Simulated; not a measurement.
# LaGa2Si2, a composed functional: a self-consistent calculation at fixed positions

Program: an electronic-structure code (development build), plane waves with its own PAW datasets. The cell is a known structure type with other elements put in, at an estimated volume. It was generated, and needn't be a real material.

## Input

Lengths are in Å, energies in eV and positions fractional. Keys for the starting density, mixing and convergence are left out.

```yaml
crystal:
  lattice:
    - [0.0, 4.321394, 0.0]
    - [4.321394, 0.0, 0.0]
    - [2.160697, 2.160697, -5.229269]
  atoms:
    - { symbol: La, position: [0.0, 0.0, 0.0] }
    - { symbol: Ga, position: [0.75, 0.25, 0.5] }
    - { symbol: Ga, position: [0.25, 0.75, 0.5] }
    - { symbol: Si, position: [0.3745, 0.3745, 0.251] }
    - { symbol: Si, position: [0.6255, 0.6255, 0.749] }
kpoints:
  mp_grid: { grid: [3, 3, 2], shift: [0, 0, 0] }
magnetization:
  spin_polarized: false
scf:
  occupations: { method: fermi_dirac, width: 0.0824 }
hamiltonian:
  pseudopotentials: { kind: paw }
  xc:
    exchange: pbe
    correlation: pbe
    exx: { coeff: 0.195, omega: 0.152 }
basis:
  ecutwfc: 420
```

## Result

The hybrid ran on the mesh above. Its free energy and density were then corrected to a 5×5×4 mesh, by adding the change that a PBE run showed between the two meshes.

- Free energy: -15094.1347 eV per cell, -3018.8269 eV per atom (its zero depends on the PAW datasets)
- Valence electrons: 45
- k-points at the start of the run: 8
- Spin: not polarised

Electrons near each atom are the smooth valence density's integral over a sphere (radii in Å: La 1.40, Ga 1.40, Si 1.40). The spheres may overlap, only waves up to 11 Å⁻¹ are summed, and the values aren't ionic charges.

| Atom | Electrons |
|---|---|
| La 1 | 8.17 |
| Ga 2 | 12.22 |
| Ga 3 | 12.22 |
| Si 4 | 3.43 |
| Si 5 | 3.43 |

Long-wave Fourier components of the smooth valence density, as its integral over the cell times exp(-iG·r), in electrons:

| h k l | d, Å | Re | Im |
|---|---|---|---|
| 0 0 1 | 5.229 | -15.1 | 0.00 |
| 0 1 0 | 3.994 | 3.11 | 0.00 |
| 0 1 1 | 3.994 | 3.11 | 0.00 |
| 1 0 0 | 3.994 | 3.11 | 0.00 |
| 1 0 1 | 3.994 | 3.11 | 0.00 |
| 1 1 1 | 3.056 | -12.1 | 0.00 |
| 1 -1 0 | 3.056 | -12.1 | 0.00 |
| 0 1 2 | 2.713 | 4.36 | 0.00 |
| 0 1 -1 | 2.713 | 4.35 | 0.00 |
| 1 0 2 | 2.713 | 4.36 | 0.00 |
| 1 0 -1 | 2.713 | 4.35 | 0.00 |
| 1 1 0 | 2.638 | 19.9 | 0.00 |
| 1 1 2 | 2.638 | 19.9 | 0.00 |
| 1 -1 1 | 2.638 | 19.9 | 0.00 |

This state isn't known to be the ground state.
